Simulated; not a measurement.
# Sn2Sr2Zn2, r2SCAN: a self-consistent calculation at fixed positions

Program: an electronic-structure code (development build), plane waves with its own PAW datasets. The cell is a known structure type with other elements put in, then strained and with its atoms displaced. It was generated, and needn't be a real material.

## Input

Lengths are in Å, energies in eV and positions fractional. Keys for the starting density, mixing and convergence are left out.

```yaml
crystal:
  lattice:
    - [2.141207, 3.865139, 0.087965]
    - [-2.238736, 3.921447, 0.074864]
    - [0.027443, 0.196921, 9.363426]
  atoms:
    - { symbol: Sn, position: [0.344432, 0.321289, 0.252951] }
    - { symbol: Sn, position: [0.659285, 0.665182, 0.754669] }
    - { symbol: Sr, position: [0.99831, 0.006459, 0.000207] }
    - { symbol: Sr, position: [0.00309, 0.994952, 0.50132] }
    - { symbol: Zn, position: [0.338554, 0.319495, 0.75348] }
    - { symbol: Zn, position: [0.664629, 0.671459, 0.248275] }
kpoints:
  mp_grid: { grid: [5, 5, 2], shift: [0.5, 0.5, 0.5] }
magnetization:
  spin_polarized: false
scf:
  occupations: { method: fermi_dirac }
  lower_state_search: "off"
hamiltonian:
  pseudopotentials: { kind: paw }
  xc: r2scan
basis:
  ecutwfc: 500
```

## Result

- Free energy: -25842.3558 eV per cell, -4307.0593 eV per atom (its zero depends on the PAW datasets)
- Energy extrapolated to zero smearing: -25842.3306 eV per cell
- Valence electrons: 72
- k-points at the start of the run: 25
- Spin: not polarised

Electrons near each atom are the smooth valence density's integral over a sphere (radii in Å: Sn 1.40, Sr 1.40, Zn 1.40). The spheres may overlap, only waves up to 11 Å⁻¹ are summed, and the values aren't ionic charges.

| Atom | Electrons |
|---|---|
| Sn 1 | 12.50 |
| Sn 2 | 12.51 |
| Sr 3 | 8.00 |
| Sr 4 | 7.99 |
| Zn 5 | 11.43 |
| Zn 6 | 11.42 |

Long-wave Fourier components of the smooth valence density, as the integral over the cell of the density times exp(-iG·r), in electrons:

| h k l | d, Å | Re | Im |
|---|---|---|---|
| 0 0 1 | 9.357 | 0.52 | 0.06 |
| 0 0 2 | 4.679 | -28.7 | 1.15 |
| 1 1 0 | 3.890 | -7.77 | -0.59 |
| 0 1 0 | 3.858 | -6.07 | -0.70 |
| 1 0 0 | 3.775 | -8.96 | 0.17 |
| 1 1 1 | 3.647 | 0.85 | -0.29 |
| 0 1 1 | 3.586 | -0.38 | -0.30 |
| 0 1 -1 | 3.548 | -0.07 | 0.10 |
| 1 1 -1 | 3.539 | -1.07 | -0.81 |
| 1 0 1 | 3.533 | -0.18 | 0.53 |
| 1 0 -1 | 3.469 | -0.33 | 0.39 |
| 0 0 3 | 3.119 | -1.12 | 0.14 |
| 1 1 2 | 3.055 | 26.1 | -0.25 |
| 0 1 2 | 2.999 | 24.8 | -0.03 |

This state isn't known to be the ground state.
